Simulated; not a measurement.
# TlNCa3, PBE: a self-consistent calculation at fixed positions

Program: an electronic-structure code (development build), plane waves with its own PAW datasets. The cell is a known structure type with other elements put in, at an estimated volume. It was generated, and needn't be a real material.

## Input

Lengths are in Å, energies in eV and positions fractional. Keys for the starting density, mixing and convergence are left out.

```yaml
crystal:
  lattice:
    - [5.002303, 0.0, 0.0]
    - [0.0, 5.002303, 0.0]
    - [0.0, 0.0, 5.002303]
  atoms:
    - { symbol: Tl, position: [0.5, 0.5, 0.5] }
    - { symbol: "N", position: [0.0, 0.0, 0.0] }
    - { symbol: Ca, position: [0.0, 0.5, 0.5] }
    - { symbol: Ca, position: [0.5, 0.0, 0.5] }
    - { symbol: Ca, position: [0.5, 0.5, 0.0] }
kpoints:
  mp_grid: { grid: [4, 4, 4], shift: [0.0, 0.0, 0.0] }
magnetization:
  spin_polarized: false
scf:
  occupations: { method: fermi_dirac, width: 0.1015 }
  lower_state_search: "off"
hamiltonian:
  pseudopotentials: { kind: paw }
  xc: pbe
basis:
  ecutwfc: 420
```

## Result

- Free energy: -17270.2162 eV per cell, -3454.0432 eV per atom (its zero depends on the PAW datasets)
- Energy extrapolated to zero smearing: -17270.1311 eV per cell
- Valence electrons: 48
- k-points at the start of the run: 10
- Spin: not polarised

Electrons near each atom are the smooth valence density's integral over a sphere (radii in Å: Tl 1.40, N 1.02, Ca 1.40). The spheres may overlap, only waves up to 11 Å⁻¹ are summed, and the values aren't ionic charges.

| Atom | Electrons |
|---|---|
| Tl 1 | 12.13 |
| N 2 | 4.25 |
| Ca 3 | 8.78 |
| Ca 4 | 8.78 |
| Ca 5 | 8.78 |

Long-wave Fourier components of the smooth valence density, as its integral over the cell times exp(-iG·r), in electrons:

| h k l | d, Å | Re | Im |
|---|---|---|---|
| 0 0 1 | 5.002 | -13.4 | 0.00 |
| 0 1 0 | 5.002 | -13.4 | 0.00 |
| 1 0 0 | 5.002 | -13.4 | 0.00 |
| 0 1 1 | 3.537 | 5.78 | 0.00 |
| 0 1 -1 | 3.537 | 5.78 | 0.00 |
| 1 0 1 | 3.537 | 5.78 | 0.00 |
| 1 0 -1 | 3.537 | 5.78 | 0.00 |
| 1 1 0 | 3.537 | 5.78 | 0.00 |
| 1 -1 0 | 3.537 | 5.78 | 0.00 |
| 1 1 1 | 2.888 | 13.0 | 0.00 |
| 1 1 -1 | 2.888 | 13.0 | 0.00 |
| 1 -1 1 | 2.888 | 13.0 | 0.00 |
| 1 -1 -1 | 2.888 | 13.0 | 0.00 |
| 0 0 2 | 2.501 | 22.3 | 0.00 |

This state isn't known to be the ground state.
